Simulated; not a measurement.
# BO2Rb2, a composed functional: a self-consistent calculation at fixed positions

Program: an electronic-structure code (development build), plane waves with its own PAW datasets. The cell is a known structure type with other elements put in, at an estimated volume. It was generated, and needn't be a real material.

## Input

Lengths are in Å, energies in eV and positions fractional. Keys for the starting density, mixing and convergence are left out.

```yaml
crystal:
  lattice:
    - [0.0, 3.939677, 0.0]
    - [3.939677, 0.0, 0.0]
    - [1.969839, 1.969839, -6.776645]
  atoms:
    - { symbol: B, position: [0.0, 0.0, 0.0] }
    - { symbol: O, position: [0.1387, 0.1387, 0.7226] }
    - { symbol: O, position: [0.8613, 0.8613, 0.2774] }
    - { symbol: Rb, position: [0.333, 0.333, 0.334] }
    - { symbol: Rb, position: [0.667, 0.667, 0.666] }
kpoints:
  mp_grid: { grid: [3, 3, 2], shift: [0, 0, 0] }
magnetization:
  spin_polarized: false
scf:
  occupations: { method: fermi_dirac }
hamiltonian:
  pseudopotentials: { kind: paw }
  xc:
    exchange: pbe
    correlation: pbe
    exx: { coeff: 0.456, omega: 0.292 }
basis:
  ecutwfc: 420
```

## Result

The hybrid ran on the mesh above. Its free energy and density were then corrected to a 5×5×3 mesh, by adding the change that a PBE run showed between the two meshes.

- Free energy: -7828.8524 eV per cell, -1565.7705 eV per atom (its zero depends on the PAW datasets)
- Valence electrons: 33
- k-points at the start of the run: 8
- Spin: not polarised

Electrons near each atom are the smooth valence density's integral over a sphere (radii in Å: B 1.15, O 0.95, Rb 1.40). The spheres may overlap, only waves up to 11 Å⁻¹ are summed, and the values aren't ionic charges.

| Atom | Electrons |
|---|---|
| B 1 | 2.00 |
| O 2 | 5.53 |
| O 3 | 5.53 |
| Rb 4 | 7.53 |
| Rb 5 | 7.53 |

Long-wave Fourier components of the smooth valence density, as its integral over the cell times exp(-iG·r), in electrons:

| h k l | d, Å | Re | Im |
|---|---|---|---|
| 0 0 1 | 6.777 | -7.14 | 0.00 |
| 0 1 0 | 3.783 | 2.82 | 0.00 |
| 0 1 1 | 3.783 | 2.82 | 0.00 |
| 1 0 0 | 3.783 | 2.82 | 0.00 |
| 1 0 1 | 3.783 | 2.82 | 0.00 |
| 0 0 2 | 3.388 | -13.0 | 0.00 |
| 0 1 2 | 2.969 | 1.49 | 0.00 |
| 0 1 -1 | 2.969 | 1.49 | 0.00 |
| 1 0 2 | 2.969 | 1.49 | 0.00 |
| 1 0 -1 | 2.969 | 1.49 | 0.00 |
| 1 -1 0 | 2.786 | 17.0 | 0.00 |
| 1 1 1 | 2.786 | 17.0 | 0.00 |
| 1 -1 1 | 2.577 | -3.99 | 0.00 |
| 1 -1 -1 | 2.577 | -3.99 | 0.00 |

This state isn't known to be the ground state.
